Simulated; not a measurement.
# Ga4WO7H4, PBE: a self-consistent calculation at fixed positions

Program: an electronic-structure code (development build), plane waves with its own PAW datasets. The cell is a crystal's, with a point defect. It was generated, and needn't be a real material.

## Input

Lengths are in Å, energies in eV and positions fractional. Keys for the starting density, mixing and convergence are left out.

```yaml
crystal:
  lattice:
    - [9.994543, -0.131371, -0.037616]
    - [-0.039903, 3.117855, -0.014485]
    - [-0.017379, -0.022032, 4.618384]
  atoms:
    - { symbol: Ga, position: [0.356509, 0.275489, 0.570268] }
    - { symbol: Ga, position: [0.146729, 0.760284, 0.025297] }
    - { symbol: Ga, position: [0.852659, 0.251691, 0.949919] }
    - { symbol: Ga, position: [0.647811, 0.736531, 0.43375] }
    - { symbol: W, position: [0.196099, 0.227372, 0.287846] }
    - { symbol: O, position: [0.316011, 0.735751, 0.807893] }
    - { symbol: O, position: [0.705037, 0.273478, 0.186905] }
    - { symbol: O, position: [0.806259, 0.759926, 0.685097] }
    - { symbol: O, position: [0.451882, 0.749529, 0.316293] }
    - { symbol: O, position: [0.070689, 0.268263, 0.804696] }
    - { symbol: O, position: [0.948965, 0.752722, 0.208733] }
    - { symbol: O, position: [0.552292, 0.249384, 0.71898] }
    - { symbol: H, position: [0.422043, 0.737878, 0.067323] }
    - { symbol: H, position: [0.075952, 0.242, 0.604346] }
    - { symbol: H, position: [0.935494, 0.751221, 0.393104] }
    - { symbol: H, position: [0.574789, 0.219419, 0.9012] }
kpoints:
  mp_grid: { grid: [2, 6, 4], shift: [0.0, 0.0, 0.5] }
magnetization:
  spin_polarized: false
scf:
  occupations: { method: fermi_dirac }
  lower_state_search: "off"
hamiltonian:
  pseudopotentials: { kind: paw }
  xc: pbe
basis:
  ecutwfc: 420
```

## Result

- Free energy: -29538.0056 eV per cell, -1846.1254 eV per atom (its zero depends on the PAW datasets)
- Energy extrapolated to zero smearing: -29537.8968 eV per cell
- Valence electrons: 112
- k-points at the start of the run: 24
- Spin: not polarised

Electrons near each atom are the smooth valence density's integral over a sphere (radii in Å: Ga 1.40, W 1.40, O 0.95, H 0.66). The spheres may overlap, only waves up to 11 Å⁻¹ are summed, and the values aren't ionic charges.

| Atom | Electrons |
|---|---|
| Ga 1 | 13.34 |
| Ga 2 | 14.22 |
| Ga 3 | 12.47 |
| Ga 4 | 12.41 |
| W 5 | 13.67 |
| O 6 | 5.75 |
| O 7 | 5.75 |
| O 8 | 5.69 |
| O 9 | 5.72 |
| O 10 | 5.93 |
| O 11 | 5.96 |
| O 12 | 5.95 |
| H 13 | 0.67 |
| H 14 | 1.21 |
| H 15 | 1.37 |
| H 16 | 1.33 |

Long-wave Fourier components of the smooth valence density, as its integral over the cell times exp(-iG·r), in electrons:

| h k l | d, Å | Re | Im |
|---|---|---|---|
| 1 0 0 | 9.992 | 1.92 | -7.02 |
| 2 0 0 | 4.996 | -14.4 | -3.38 |
| 0 0 1 | 4.618 | 0.64 | -3.25 |
| 1 0 -1 | 4.204 | 25.8 | 2.45 |
| 1 0 1 | 4.180 | 23.6 | -2.38 |
| 2 0 -1 | 3.404 | 12.5 | -4.15 |
| 2 0 1 | 3.378 | -13.6 | 1.55 |
| 3 0 0 | 3.331 | -5.11 | -0.74 |
| 0 1 0 | 3.117 | -1.77 | -2.94 |
| 1 -1 0 | 2.998 | 5.10 | 0.17 |
| 1 1 0 | 2.954 | -1.02 | -1.61 |
| 3 0 -1 | 2.711 | -25.8 | -0.77 |
| 3 0 1 | 2.692 | -18.8 | 0.30 |
| 2 -1 0 | 2.676 | -8.48 | -4.36 |

This state isn't known to be the ground state.
